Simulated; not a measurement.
# Pb2W6, r2SCAN: a self-consistent calculation at fixed positions

Program: an electronic-structure code (development build), plane waves with its own PAW datasets. The cell is a known structure type with other elements put in, then strained and with its atoms displaced. It was generated, and needn't be a real material.

## Input

Lengths are in Å, energies in eV and positions fractional. Keys for the starting density, mixing and convergence are left out.

```yaml
crystal:
  lattice:
    - [5.134075, -0.006016, 0.00304]
    - [-0.006016, 5.135286, 0.001563]
    - [0.00304, 0.001563, 5.129605]
  atoms:
    - { symbol: Pb, position: [0.029604, 0.05153, 0.980411] }
    - { symbol: Pb, position: [0.515128, 0.542823, 0.499569] }
    - { symbol: W, position: [0.222505, 0.014309, 0.511743] }
    - { symbol: W, position: [0.516475, 0.730412, 0.018266] }
    - { symbol: W, position: [0.705575, 0.04407, 0.496063] }
    - { symbol: W, position: [0.51294, 0.246935, 0.029741] }
    - { symbol: W, position: [0.001065, 0.497233, 0.730938] }
    - { symbol: W, position: [0.030536, 0.500557, 0.207339] }
kpoints:
  mp_grid: { grid: [4, 4, 4], shift: [0.0, 0.0, 0.0] }
magnetization:
  spin_polarized: false
scf:
  occupations: { method: tetrahedron }
  lower_state_search: "off"
hamiltonian:
  pseudopotentials: { kind: paw }
  xc: r2scan
basis:
  ecutwfc: 500
```

## Result

- Free energy: -86216.6619 eV per cell, -10777.0827 eV per atom (its zero depends on the PAW datasets)
- Valence electrons: 112
- k-points at the start of the run: 36
- Spin: not polarised

Electrons near each atom are the smooth valence density's integral over a sphere (radii in Å: Pb 1.40, W 1.40). The spheres may overlap, only waves up to 11 Å⁻¹ are summed, and the values aren't ionic charges.

| Atom | Electrons |
|---|---|
| Pb 1 | 12.67 |
| Pb 2 | 12.62 |
| W 3 | 12.66 |
| W 4 | 12.65 |
| W 5 | 12.65 |
| W 6 | 12.71 |
| W 7 | 12.69 |
| W 8 | 12.70 |

Long-wave Fourier components of the smooth valence density, as its integral over the cell times exp(-iG·r), in electrons:

| h k l | d, Å | Re | Im |
|---|---|---|---|
| 0 1 0 | 5.135 | -1.81 | -4.85 |
| 1 0 0 | 5.134 | -1.42 | -1.40 |
| 0 0 1 | 5.130 | 1.31 | -1.16 |
| 1 -1 0 | 3.635 | -1.36 | 3.44 |
| 1 0 1 | 3.631 | 1.98 | 3.32 |
| 0 1 1 | 3.630 | -2.82 | -0.51 |
| 0 1 -1 | 3.628 | -2.61 | -3.20 |
| 1 0 -1 | 3.627 | 2.51 | -5.49 |
| 1 1 0 | 3.627 | -0.10 | -5.87 |
| 1 -1 1 | 2.966 | 3.02 | 1.58 |
| 1 -1 -1 | 2.965 | 0.66 | 0.12 |
| 1 1 1 | 2.963 | 1.62 | -0.28 |
| 1 1 -1 | 2.959 | -4.63 | -1.04 |
| 0 2 0 | 2.568 | 21.7 | -12.8 |

This state isn't known to be the ground state.
